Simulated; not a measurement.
# Mn2S4Cs4, LDA: a self-consistent calculation at fixed positions

Program: an electronic-structure code (development build), plane waves with its own PAW datasets. The cell is strained, with displaced atoms. It was generated, and needn't be a real material.

## Input

Lengths are in Å, energies in eV and positions fractional. Keys for the starting density, mixing and convergence are left out.

```yaml
crystal:
  lattice:
    - [-0.046355, 0.062797, 6.431014]
    - [7.5299, -0.003118, -0.054847]
    - [3.785296, 6.834891, -3.175469]
  atoms:
    - { symbol: Mn, position: [0.248301, 0.981532, 0.978513] }
    - { symbol: Mn, position: [0.732422, 0.012404, 0.971648] }
    - { symbol: S, position: [0.873654, 0.274338, 0.80354] }
    - { symbol: S, position: [0.040376, 0.760769, 0.15557] }
    - { symbol: S, position: [0.576221, 0.062455, 0.181962] }
    - { symbol: S, position: [0.403227, 0.934909, 0.839362] }
    - { symbol: Cs, position: [0.139183, 0.199833, 0.30154] }
    - { symbol: Cs, position: [0.817972, 0.839499, 0.66486] }
    - { symbol: Cs, position: [0.342214, 0.498269, 0.698896] }
    - { symbol: Cs, position: [0.677979, 0.500744, 0.31458] }
kpoints:
  mp_grid: { grid: [3, 3, 3], shift: [0.5, 0.0, 0.5] }
magnetization:
  spin_polarized: false
scf:
  occupations: { method: fermi_dirac, width: 0.102 }
  lower_state_search: "off"
hamiltonian:
  pseudopotentials: { kind: paw }
  xc: lda
basis:
  ecutwfc: 420
```

## Result

- Free energy: -33185.8920 eV per cell, -3318.5892 eV per atom (its zero depends on the PAW datasets)
- Energy extrapolated to zero smearing: -33185.7085 eV per cell
- Valence electrons: 90
- k-points at the start of the run: 14
- Spin: not polarised

Electrons near each atom are the smooth valence density's integral over a sphere (radii in Å: Mn 1.40, S 1.32, Cs 1.40). The spheres may overlap, only waves up to 11 Å⁻¹ are summed, and the values aren't ionic charges.

| Atom | Electrons |
|---|---|
| Mn 1 | 14.81 |
| Mn 2 | 14.73 |
| S 3 | 5.26 |
| S 4 | 5.30 |
| S 5 | 5.22 |
| S 6 | 5.73 |
| Cs 7 | 6.67 |
| Cs 8 | 6.68 |
| Cs 9 | 6.68 |
| Cs 10 | 6.68 |

Long-wave Fourier components of the smooth valence density, as its integral over the cell times exp(-iG·r), in electrons:

| h k l | d, Å | Re | Im |
|---|---|---|---|
| 0 0 1 | 6.867 | 26.3 | 4.14 |
| 0 1 0 | 6.604 | 28.6 | -0.14 |
| 0 1 1 | 6.601 | 28.4 | 4.89 |
| 1 0 0 | 5.867 | -1.05 | 3.09 |
| 1 0 -1 | 5.780 | -2.14 | 0.40 |
| 1 -1 -1 | 4.925 | -2.76 | -0.29 |
| 1 1 0 | 4.855 | -0.56 | 0.00 |
| 1 -1 0 | 4.032 | -1.53 | -0.08 |
| 1 1 1 | 3.991 | -2.74 | 2.75 |
| 1 -1 -2 | 3.973 | -5.43 | 1.79 |
| 1 1 -1 | 3.938 | 4.51 | -2.26 |
| 0 1 -1 | 3.913 | 31.2 | -2.33 |
| 0 1 2 | 3.911 | 32.6 | 9.29 |
| 0 2 1 | 3.765 | 9.45 | 5.58 |

This state isn't known to be the ground state.
